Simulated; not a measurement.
# Pb2Rb2Mn2, a composed functional: a self-consistent calculation at fixed positions

Program: an electronic-structure code (development build), plane waves with its own PAW datasets. The cell is a known structure type with other elements put in, then strained and with its atoms displaced. It was generated, and needn't be a real material.

## Input

Lengths are in Å, energies in eV and positions fractional. Keys for the starting density, mixing and convergence are left out.

```yaml
crystal:
  lattice:
    - [4.718921, -0.018478, -0.043348]
    - [-0.018478, 4.717814, 0.041574]
    - [-0.077525, 0.074352, 8.562657]
  atoms:
    - { symbol: Pb, position: [0.996581, 0.502433, 0.176605] }
    - { symbol: Pb, position: [0.495541, 0.00403, 0.821857] }
    - { symbol: Rb, position: [0.996908, 0.502555, 0.649231] }
    - { symbol: Rb, position: [0.505388, 0.997548, 0.353351] }
    - { symbol: Mn, position: [0.996583, 0.997203, 0.999833] }
    - { symbol: Mn, position: [0.508622, 0.497534, 0.997712] }
kpoints:
  mp_grid: { grid: [2, 2, 1], shift: [0, 0, 0] }
magnetization:
  spin_polarized: false
scf:
  occupations: { method: cold, width: 0.194 }
hamiltonian:
  pseudopotentials: { kind: paw }
  xc:
    exchange: pbe
    correlation: pbe
    exx: { coeff: 0.111, omega: 0.298 }
basis:
  ecutwfc: 420
```

## Result

The hybrid ran on the mesh above. Its free energy and density were then corrected to a 4×4×2 mesh, by adding the change that a PBE run showed between the two meshes.

- Free energy: -38143.2648 eV per cell, -6357.2108 eV per atom (its zero depends on the PAW datasets)
- Valence electrons: 76
- k-points at the start of the run: 4
- Spin: not polarised

Electrons near each atom are the smooth valence density's integral over a sphere (radii in Å: Pb 1.40, Rb 1.40, Mn 1.40). The spheres may overlap, only waves up to 11 Å⁻¹ are summed, and the values aren't ionic charges.

| Atom | Electrons |
|---|---|
| Pb 1 | 12.16 |
| Pb 2 | 12.16 |
| Rb 3 | 7.48 |
| Rb 4 | 7.48 |
| Mn 5 | 14.10 |
| Mn 6 | 14.10 |

Long-wave Fourier components of the smooth valence density, as its integral over the cell times exp(-iG·r), in electrons:

| h k l | d, Å | Re | Im |
|---|---|---|---|
| 0 0 1 | 8.561 | 30.5 | 0.35 |
| 1 0 0 | 4.718 | 0.02 | 1.23 |
| 0 1 0 | 4.717 | 0.00 | 0.11 |
| 0 0 2 | 4.280 | 8.69 | 0.31 |
| 1 0 -1 | 4.164 | -0.32 | 9.49 |
| 0 1 1 | 4.162 | 0.20 | 8.31 |
| 0 1 -1 | 4.101 | -0.51 | -8.47 |
| 1 0 1 | 4.101 | 0.66 | -7.95 |
| 1 -1 0 | 3.349 | -4.17 | -1.43 |
| 1 1 0 | 3.323 | -4.07 | 0.00 |
| 1 0 -2 | 3.199 | -0.23 | 22.2 |
| 0 1 2 | 3.198 | 0.28 | 20.9 |
| 1 -1 -1 | 3.146 | 19.3 | -1.15 |
| 0 1 -2 | 3.143 | -0.23 | -20.4 |

This state isn't known to be the ground state.
